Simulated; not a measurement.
# Mn2Ge2P6, PBE: a self-consistent calculation at fixed positions

Program: an electronic-structure code (development build), plane waves with its own PAW datasets. The cell is a known structure type with other elements put in, at an estimated volume. It was generated, and needn't be a real material.

## Input

Lengths are in Å, energies in eV and positions fractional. Keys for the starting density, mixing and convergence are left out.

```yaml
crystal:
  lattice:
    - [5.811755, 0.0, 0.0]
    - [-2.905878, 5.033134, 0.0]
    - [-2.905878, 1.677711, 5.533464]
  atoms:
    - { symbol: Mn, position: [0.36388, 0.63612, 0.09164] }
    - { symbol: Mn, position: [0.63612, 0.36388, 0.90836] }
    - { symbol: Ge, position: [0.15687, 0.84313, 0.47061] }
    - { symbol: Ge, position: [0.84313, 0.15687, 0.52939] }
    - { symbol: P, position: [0.5599, 0.796, 0.7221] }
    - { symbol: P, position: [0.204, 0.0418, 0.7221] }
    - { symbol: P, position: [0.9582, 0.4401, 0.7221] }
    - { symbol: P, position: [0.4401, 0.204, 0.2779] }
    - { symbol: P, position: [0.796, 0.9582, 0.2779] }
    - { symbol: P, position: [0.0418, 0.5599, 0.2779] }
kpoints:
  mp_grid: { grid: [4, 4, 3], shift: [0.5, 0.5, 0.0] }
magnetization:
  spin_polarized: false
scf:
  occupations: { method: fermi_dirac }
  lower_state_search: "off"
hamiltonian:
  pseudopotentials: { kind: paw }
  xc: pbe
basis:
  ecutwfc: 420
```

## Result

- Free energy: -20913.1729 eV per cell, -2091.3173 eV per atom (its zero depends on the PAW datasets)
- Energy extrapolated to zero smearing: -20913.0092 eV per cell
- Valence electrons: 88
- k-points at the start of the run: 24
- Spin: not polarised

Electrons near each atom are the smooth valence density's integral over a sphere (radii in Å: Mn 1.40, Ge 1.40, P 1.39). The spheres may overlap, only waves up to 11 Å⁻¹ are summed, and the values aren't ionic charges.

| Atom | Electrons |
|---|---|
| Mn 1 | 14.35 |
| Mn 2 | 14.35 |
| Ge 3 | 14.28 |
| Ge 4 | 14.28 |
| P 5 | 4.76 |
| P 6 | 4.76 |
| P 7 | 4.76 |
| P 8 | 4.76 |
| P 9 | 4.76 |
| P 10 | 4.76 |

Long-wave Fourier components of the smooth valence density, as its integral over the cell times exp(-iG·r), in electrons:

| h k l | d, Å | Re | Im |
|---|---|---|---|
| 0 0 1 | 5.534 | -5.70 | 0.00 |
| 0 1 0 | 4.817 | -1.68 | 0.00 |
| 1 0 0 | 4.817 | -1.68 | 0.00 |
| 1 -1 -1 | 4.817 | -1.68 | 0.00 |
| 0 1 1 | 4.304 | -14.6 | 0.00 |
| 1 0 -1 | 4.304 | -14.6 | 0.00 |
| 1 -1 0 | 4.304 | -14.6 | 0.00 |
| 1 0 1 | 3.202 | -33.6 | 0.00 |
| 1 -1 -2 | 3.202 | -33.6 | 0.00 |
| 0 1 -1 | 3.202 | -33.6 | 0.00 |
| 2 -1 -1 | 2.906 | 34.7 | 0.00 |
| 1 1 0 | 2.906 | 34.8 | 0.00 |
| 1 -2 -1 | 2.906 | 34.7 | 0.00 |
| 0 1 2 | 2.771 | 11.8 | 0.00 |

This state isn't known to be the ground state.
